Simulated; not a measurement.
# S4Sb4I4, r2SCAN: a self-consistent calculation at fixed positions

Program: an electronic-structure code (development build), plane waves with its own PAW datasets. The cell is a crystal's, with a point defect. It was generated, and needn't be a real material.

## Input

Lengths are in Å, energies in eV and positions fractional. Keys for the starting density, mixing and convergence are left out.

```yaml
crystal:
  lattice:
    - [8.277751, 0.012355, 0.04816]
    - [0.01469, 10.047459, -0.120669]
    - [0.023175, -0.04884, 3.89993]
  atoms:
    - { symbol: S, position: [0.856143, 0.036027, 0.292922] }
    - { symbol: S, position: [0.183159, 0.955032, 0.709473] }
    - { symbol: S, position: [0.336714, 0.471563, 0.276097] }
    - { symbol: S, position: [0.66782, 0.562341, 0.73932] }
    - { symbol: Sb, position: [0.142265, 0.117228, 0.188855] }
    - { symbol: Sb, position: [0.872435, 0.881505, 0.720732] }
    - { symbol: Sb, position: [0.633975, 0.354566, 0.288438] }
    - { symbol: I, position: [0.357331, 0.621489, 0.733454] }
    - { symbol: I, position: [0.511111, 0.85011, 0.272872] }
    - { symbol: I, position: [0.495396, 0.16693, 0.764947] }
    - { symbol: I, position: [0.021632, 0.672919, 0.234278] }
    - { symbol: Sb, position: [0.009896, 0.320936, 0.770211] }
kpoints:
  mp_grid: { grid: [2, 2, 5], shift: [0.0, 0.5, 0.5] }
magnetization:
  spin_polarized: false
scf:
  occupations: { method: gaussian, width: 0.1014 }
  lower_state_search: "off"
hamiltonian:
  pseudopotentials: { kind: paw }
  xc: r2scan
basis:
  ecutwfc: 500
```

## Result

- Free energy: -59728.5132 eV per cell, -4977.3761 eV per atom (its zero depends on the PAW datasets)
- Energy extrapolated to zero smearing: -59728.4996 eV per cell
- Valence electrons: 152
- k-points at the start of the run: 10
- Spin: not polarised

Electrons near each atom are the smooth valence density's integral over a sphere (radii in Å: S 1.32, Sb 1.40, I 1.40). The spheres may overlap, only waves up to 11 Å⁻¹ are summed, and the values aren't ionic charges.

| Atom | Electrons |
|---|---|
| S 1 | 5.47 |
| S 2 | 5.34 |
| S 3 | 5.35 |
| S 4 | 5.13 |
| Sb 5 | 13.07 |
| Sb 6 | 13.02 |
| Sb 7 | 12.85 |
| I 8 | 15.06 |
| I 9 | 15.09 |
| I 10 | 15.11 |
| I 11 | 15.10 |
| Sb 12 | 12.94 |

Long-wave Fourier components of the smooth valence density, as the integral over the cell of the density times exp(-iG·r), in electrons:

| h k l | d, Å | Re | Im |
|---|---|---|---|
| 0 1 0 | 10.045 | 4.67 | 2.04 |
| 1 0 0 | 8.277 | -2.66 | -5.69 |
| 1 1 0 | 6.398 | 7.63 | 5.62 |
| 1 -1 0 | 6.378 | 3.49 | 0.36 |
| 0 2 0 | 5.023 | -11.8 | -4.01 |
| 1 2 0 | 4.300 | -30.2 | -3.35 |
| 1 -2 0 | 4.288 | 28.7 | -1.34 |
| 2 0 0 | 4.139 | 34.3 | -3.45 |
| 0 0 1 | 3.899 | -2.54 | 0.82 |
| 2 1 0 | 3.831 | -19.1 | -0.24 |
| 2 -1 0 | 3.822 | 27.1 | 0.44 |
| 0 1 -1 | 3.665 | -5.35 | -3.38 |
| 0 1 1 | 3.605 | 7.97 | -6.92 |
| 1 0 1 | 3.543 | 7.68 | -6.71 |

This state isn't known to be the ground state.
